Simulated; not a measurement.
# Au2ScSi2, r2SCAN: a self-consistent calculation at fixed positions

Program: an electronic-structure code (development build), plane waves with its own PAW datasets. The cell is a known structure type with other elements put in, then strained and with its atoms displaced. It was generated, and needn't be a real material.

## Input

Lengths are in Å, energies in eV and positions fractional. Keys for the starting density, mixing and convergence are left out.

```yaml
crystal:
  lattice:
    - [-0.006045, 4.19331, 0.015571]
    - [4.207494, -0.006045, -0.003381]
    - [2.104791, 2.0749, -5.038127]
  atoms:
    - { symbol: Au, position: [0.718092, 0.220285, 0.48478] }
    - { symbol: Au, position: [0.235412, 0.733482, 0.487512] }
    - { symbol: Sc, position: [0.981156, 0.982903, 0.013297] }
    - { symbol: Si, position: [0.432296, 0.397681, 0.217683] }
    - { symbol: Si, position: [0.640922, 0.636849, 0.740023] }
kpoints:
  mp_grid: { grid: [5, 5, 4], shift: [0.0, 0.0, 0.5] }
magnetization:
  spin_polarized: false
scf:
  occupations: { method: fermi_dirac }
  lower_state_search: "off"
hamiltonian:
  pseudopotentials: { kind: paw }
  xc: r2scan
basis:
  ecutwfc: 500
```

## Result

- Free energy: -29747.0144 eV per cell, -5949.4029 eV per atom (its zero depends on the PAW datasets)
- Energy extrapolated to zero smearing: -29746.9959 eV per cell
- Valence electrons: 57
- k-points at the start of the run: 50
- Spin: not polarised

Electrons near each atom are the smooth valence density's integral over a sphere (radii in Å: Au 1.40, Sc 1.40, Si 1.40). The spheres may overlap, only waves up to 11 Å⁻¹ are summed, and the values aren't ionic charges.

| Atom | Electrons |
|---|---|
| Au 1 | 18.26 |
| Au 2 | 18.19 |
| Sc 3 | 9.29 |
| Si 4 | 3.84 |
| Si 5 | 3.78 |

Long-wave Fourier components of the smooth valence density, as its integral over the cell times exp(-iG·r), in electrons:

| h k l | d, Å | Re | Im |
|---|---|---|---|
| 0 0 1 | 5.044 | -22.5 | -3.44 |
| 0 1 1 | 3.885 | 3.40 | -0.22 |
| 1 0 0 | 3.882 | 3.06 | 1.36 |
| 0 1 0 | 3.881 | 5.90 | 1.29 |
| 1 0 1 | 3.862 | 6.75 | 0.93 |
| 1 -1 0 | 2.974 | -15.1 | -0.22 |
| 1 1 1 | 2.966 | -13.4 | -8.18 |
| 1 0 -1 | 2.633 | 6.98 | 0.96 |
| 0 1 2 | 2.629 | 7.45 | 0.16 |
| 0 1 -1 | 2.625 | 5.50 | 0.85 |
| 1 0 2 | 2.614 | 4.94 | -0.72 |
| 1 -1 -1 | 2.569 | 25.5 | -1.24 |
| 1 1 0 | 2.561 | 24.4 | 6.92 |
| 1 -1 1 | 2.555 | 25.2 | 1.37 |

This state isn't known to be the ground state.
